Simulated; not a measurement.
# RbPb4P3, PBE: a self-consistent calculation at fixed positions

Program: an electronic-structure code (development build), plane waves with its own PAW datasets. The cell is a known structure type with other elements put in, then strained and with its atoms displaced. It was generated, and needn't be a real material.

## Input

Lengths are in Å, energies in eV and positions fractional. Keys for the starting density, mixing and convergence are left out.

```yaml
crystal:
  lattice:
    - [4.384148, -0.123735, -0.026909]
    - [-0.123735, 4.777556, -0.059832]
    - [-0.066746, -0.148413, 11.488026]
  atoms:
    - { symbol: Rb, position: [0.003998, 0.013649, 0.495669] }
    - { symbol: Pb, position: [0.988207, 0.494377, 0.160568] }
    - { symbol: Pb, position: [0.489575, 0.993391, 0.172851] }
    - { symbol: Pb, position: [0.012769, 0.497763, 0.837917] }
    - { symbol: Pb, position: [0.495998, 0.023067, 0.854287] }
    - { symbol: P, position: [0.514551, 0.495946, 0.28898] }
    - { symbol: P, position: [0.48715, 0.491236, 0.724933] }
    - { symbol: P, position: [0.012543, 0.995346, 0.002261] }
kpoints:
  mp_grid: { grid: [4, 4, 2], shift: [0.5, 0.5, 0.5] }
magnetization:
  spin_polarized: false
scf:
  occupations: { method: fermi_dirac }
  lower_state_search: "off"
hamiltonian:
  pseudopotentials: { kind: paw }
  xc: pbe
basis:
  ecutwfc: 420
```

## Result

- Free energy: -53157.8670 eV per cell, -6644.7334 eV per atom (its zero depends on the PAW datasets)
- Energy extrapolated to zero smearing: -53157.8501 eV per cell
- Valence electrons: 80
- k-points at the start of the run: 16
- Spin: not polarised

Electrons near each atom are the smooth valence density's integral over a sphere (radii in Å: Rb 1.40, Pb 1.40, P 1.39). The spheres may overlap, only waves up to 11 Å⁻¹ are summed, and the values aren't ionic charges.

| Atom | Electrons |
|---|---|
| Rb 1 | 7.43 |
| Pb 2 | 12.14 |
| Pb 3 | 12.09 |
| Pb 4 | 12.19 |
| Pb 5 | 12.11 |
| P 6 | 4.48 |
| P 7 | 4.53 |
| P 8 | 4.35 |

Long-wave Fourier components of the smooth valence density, as its integral over the cell times exp(-iG·r), in electrons:

| h k l | d, Å | Re | Im |
|---|---|---|---|
| 0 0 1 | 11.485 | 22.8 | -1.37 |
| 0 0 2 | 5.742 | -15.9 | 2.42 |
| 0 1 0 | 4.771 | 2.51 | -2.33 |
| 0 1 -1 | 4.447 | -2.78 | 1.05 |
| 1 0 0 | 4.379 | 2.61 | -1.33 |
| 0 1 1 | 4.366 | 0.09 | -1.62 |
| 1 0 -1 | 4.110 | -3.04 | -1.23 |
| 1 0 1 | 4.074 | -0.27 | 0.08 |
| 0 0 3 | 3.828 | -35.6 | 3.40 |
| 0 1 -2 | 3.717 | 11.7 | -0.90 |
| 0 1 2 | 3.624 | 14.1 | 1.17 |
| 1 0 -2 | 3.504 | 10.5 | 1.58 |
| 1 0 2 | 3.461 | 11.8 | -1.38 |
| 1 -1 0 | 3.317 | -21.5 | -1.27 |

This state isn't known to be the ground state.
